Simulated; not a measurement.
# Li2Mn2O4, PBE +U: a self-consistent calculation at fixed positions

Program: an electronic-structure code (development build), plane waves with its own PAW datasets. The cell matches entry 1513980 of the Crystallography Open Database, at 1.033 times its volume per atom.

## Input

Lengths are in Å, energies in eV and positions fractional. Keys for the starting density, mixing and convergence are left out.

```yaml
crystal:
  lattice:
    - [2.8363244, 0.0, 0.0]
    - [0.0, 4.59917178, 0.0]
    - [0.0, 0.0, 5.80910774]
  atoms:
    - { symbol: Li, position: [0.25, 0.25, 0.125] }
    - { symbol: Li, position: [0.75, 0.75, 0.875] }
    - { symbol: Mn, position: [0.25, 0.25, 0.643], spin: 4.5 }
    - { symbol: Mn, position: [0.75, 0.75, 0.357], spin: -4.5 }
    - { symbol: O, position: [0.25, 0.75, 0.136] }
    - { symbol: O, position: [0.75, 0.25, 0.864] }
    - { symbol: O, position: [0.25, 0.75, 0.6] }
    - { symbol: O, position: [0.75, 0.25, 0.4] }
kpoints:
  mp_grid: { grid: [6, 4, 3], shift: [0.0, 0.5, 0.5] }
magnetization:
  spin_polarized: true
scf:
  occupations: { method: fermi_dirac }
hamiltonian:
  pseudopotentials: { kind: paw }
  xc: pbe
  hubbard:
    projectors: all-electron-ortho-atomic
    sites: [{ species: Mn, l: d, u_eff: 1.26 }]
basis:
  ecutwfc: 420
```

## Result

- Free energy: -10480.3640 eV per cell, -1310.0455 eV per atom (its zero depends on the PAW datasets)
- Energy extrapolated to zero smearing: -10480.3619 eV per cell
- Valence electrons: 60
- k-points at the start of the run: 16
- Spin: collinear
- Total spin moment of the cell: about 0.0 μB

Electrons near each atom are the smooth valence density's integral over a sphere (radii in Å: Li 1.40, Mn 1.40, O 0.95). The spheres may overlap, only waves up to 11 Å⁻¹ are summed, and the values aren't ionic charges. The spin moments are the program's own, from other spheres that don't overlap.

| Atom | Electrons | Spin moment, μB |
|---|---|---|
| Li 1 | 3.20 | 0.00 |
| Li 2 | 3.20 | 0.00 |
| Mn 3 | 14.95 | 3.19 |
| Mn 4 | 14.95 | -3.19 |
| O 5 | 5.72 | -0.05 |
| O 6 | 5.72 | 0.05 |
| O 7 | 5.70 | 0.07 |
| O 8 | 5.70 | -0.07 |

Long-wave Fourier components of the smooth valence density, as its integral over the cell times exp(-iG·r), in electrons:

| h k l | d, Å | Re | Im |
|---|---|---|---|
| 0 0 1 | 5.809 | -14.6 | 0.00 |
| 0 1 1 | 3.606 | 16.4 | 0.00 |
| 0 1 -1 | 3.606 | -16.4 | 0.00 |
| 0 0 2 | 2.905 | -3.00 | 0.00 |
| 1 0 1 | 2.549 | 10.7 | 0.00 |
| 1 0 -1 | 2.549 | -10.7 | 0.00 |
| 0 1 2 | 2.456 | -5.93 | 0.00 |
| 0 1 -2 | 2.456 | 5.93 | 0.00 |
| 1 1 0 | 2.414 | -5.89 | 0.00 |
| 1 -1 0 | 2.414 | 5.89 | 0.00 |
| 0 2 0 | 2.300 | -34.6 | 0.00 |
| 1 1 1 | 2.229 | 7.06 | 0.00 |
| 1 1 -1 | 2.229 | 7.06 | 0.00 |
| 1 -1 1 | 2.229 | -7.06 | 0.00 |

This state isn't known to be the ground state.
